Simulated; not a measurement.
# OCa, a composed functional: a self-consistent calculation at fixed positions

Program: an electronic-structure code (development build), plane waves with its own PAW datasets. The cell is a crystal's, with a point defect. It was generated, and needn't be a real material.

## Input

Lengths are in Å, energies in eV and positions fractional. Keys for the starting density, mixing and convergence are left out.

```yaml
crystal:
  lattice:
    - [0.012813, 2.429904, 2.442506]
    - [2.386035, 0.038765, 2.416554]
    - [2.397601, 2.415518, 0.027199]
  atoms:
    - { symbol: O, position: [0.943019, 0.012436, 0.028099] }
    - { symbol: Ca, position: [0.480194, 0.52837, 0.524956] }
kpoints:
  mp_grid: { grid: [6, 7, 6], shift: [0.5, 0.0, 0.5] }
magnetization:
  spin_polarized: false
scf:
  occupations: { method: gaussian, width: 0.0175 }
  lower_state_search: "off"
hamiltonian:
  pseudopotentials: { kind: paw }
  xc: { exchange: { b88: 0.59, rpw86: 0.41 }, correlation: lda }
basis:
  ecutwfc: 420
```

## Result

- Free energy: -2430.7456 eV per cell, -1215.3728 eV per atom (its zero depends on the PAW datasets)
- Energy extrapolated to zero smearing: -2430.7456 eV per cell
- Valence electrons: 16
- k-points at the start of the run: 126
- Spin: not polarised

Electrons near each atom are the smooth valence density's integral over a sphere (radii in Å: O 0.95, Ca 1.40). The spheres may overlap, only waves up to 11 Å⁻¹ are summed, and the values aren't ionic charges.

| Atom | Electrons |
|---|---|
| O 1 | 5.72 |
| Ca 2 | 8.69 |

Long-wave Fourier components of the smooth valence density, as its integral over the cell times exp(-iG·r), in electrons:

| h k l | d, Å | Re | Im |
|---|---|---|---|
| 1 1 1 | 2.803 | -0.85 | 1.58 |
| 1 0 0 | 2.783 | -1.17 | 0.88 |
| 0 0 1 | 2.761 | -0.93 | 0.06 |
| 0 1 0 | 2.744 | -0.85 | 0.59 |
| 1 1 0 | 2.416 | 8.38 | 0.84 |
| 1 0 1 | 2.403 | 8.43 | 0.56 |
| 0 1 1 | 2.385 | 8.05 | -2.47 |
| 2 1 1 | 1.723 | 4.86 | 0.82 |
| 1 1 2 | 1.702 | 4.81 | -1.13 |
| 1 2 1 | 1.698 | 4.78 | -0.95 |
| 1 0 -1 | 1.697 | 4.54 | 1.92 |
| 0 1 -1 | 1.685 | 4.89 | 0.17 |
| 1 -1 0 | 1.684 | 4.56 | 1.74 |
| 2 2 1 | 1.465 | -0.28 | 1.12 |

This state isn't known to be the ground state.
